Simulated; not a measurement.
# Yb4Sb4S4, r2SCAN: a self-consistent calculation at fixed positions

Program: an electronic-structure code (development build), plane waves with its own PAW datasets. The cell is a known structure type with other elements put in, then strained and with its atoms displaced. It was generated, and needn't be a real material.

## Input

Lengths are in Å, energies in eV and positions fractional. Keys for the starting density, mixing and convergence are left out.

```yaml
crystal:
  lattice:
    - [6.503001, 0.020631, 0.017725]
    - [0.020631, 6.477259, -0.059474]
    - [0.017725, -0.059474, 6.503111]
  atoms:
    - { symbol: Yb, position: [0.009286, 0.266803, 0.002949] }
    - { symbol: Yb, position: [0.010917, 0.735764, 0.50272] }
    - { symbol: Yb, position: [0.511522, 0.269697, 0.494459] }
    - { symbol: Yb, position: [0.495734, 0.742817, 0.994088] }
    - { symbol: Sb, position: [0.380926, 0.64987, 0.376454] }
    - { symbol: Sb, position: [0.627813, 0.354647, 0.879946] }
    - { symbol: Sb, position: [0.112232, 0.616976, 0.867409] }
    - { symbol: Sb, position: [0.884317, 0.368223, 0.375558] }
    - { symbol: S, position: [0.610115, 0.865474, 0.634895] }
    - { symbol: S, position: [0.383092, 0.123462, 0.138697] }
    - { symbol: S, position: [0.879613, 0.896576, 0.123692] }
    - { symbol: S, position: [0.12634, 0.119984, 0.632108] }
kpoints:
  mp_grid: { grid: [3, 3, 3], shift: [0.5, 0.0, 0.0] }
magnetization:
  spin_polarized: false
scf:
  occupations: { method: fermi_dirac, width: 0.0286 }
  lower_state_search: standard
hamiltonian:
  pseudopotentials: { kind: paw }
  xc: r2scan
basis:
  ecutwfc: 500
```

## Result

- Free energy: -84847.9093 eV per cell, -7070.6591 eV per atom (its zero depends on the PAW datasets)
- Energy extrapolated to zero smearing: -84847.8999 eV per cell
- Valence electrons: 180
- k-points at the start of the run: 14
- Spin: not polarised

Electrons near each atom are the smooth valence density's integral over a sphere (radii in Å: Yb 1.40, Sb 1.40, S 1.32). The spheres may overlap, only waves up to 11 Å⁻¹ are summed, and the values aren't ionic charges.

| Atom | Electrons |
|---|---|
| Yb 1 | 22.44 |
| Yb 2 | 22.39 |
| Yb 3 | 22.32 |
| Yb 4 | 22.30 |
| Sb 5 | 13.39 |
| Sb 6 | 13.31 |
| Sb 7 | 13.40 |
| Sb 8 | 13.39 |
| S 9 | 5.35 |
| S 10 | 5.36 |
| S 11 | 5.29 |
| S 12 | 5.32 |

Long-wave Fourier components of the smooth valence density, as its integral over the cell times exp(-iG·r), in electrons:

| h k l | d, Å | Re | Im |
|---|---|---|---|
| 1 0 0 | 6.503 | 0.67 | -1.34 |
| 0 0 1 | 6.502 | -0.17 | 0.37 |
| 0 1 0 | 6.476 | -27.5 | -0.64 |
| 0 1 -1 | 4.631 | 2.93 | -1.19 |
| 1 0 1 | 4.611 | 0.20 | 0.74 |
| 1 1 0 | 4.604 | 15.4 | -1.67 |
| 1 0 -1 | 4.585 | 0.41 | -0.85 |
| 1 -1 0 | 4.574 | -20.9 | 1.41 |
| 0 1 1 | 4.547 | -0.61 | -3.48 |
| 1 1 -1 | 3.773 | 5.87 | -49.9 |
| 1 -1 1 | 3.771 | 11.2 | 53.0 |
| 1 1 1 | 3.741 | -15.9 | -52.3 |
| 1 -1 -1 | 3.712 | -7.93 | 53.5 |
| 2 0 0 | 3.251 | 72.1 | -5.85 |

This state isn't known to be the ground state.
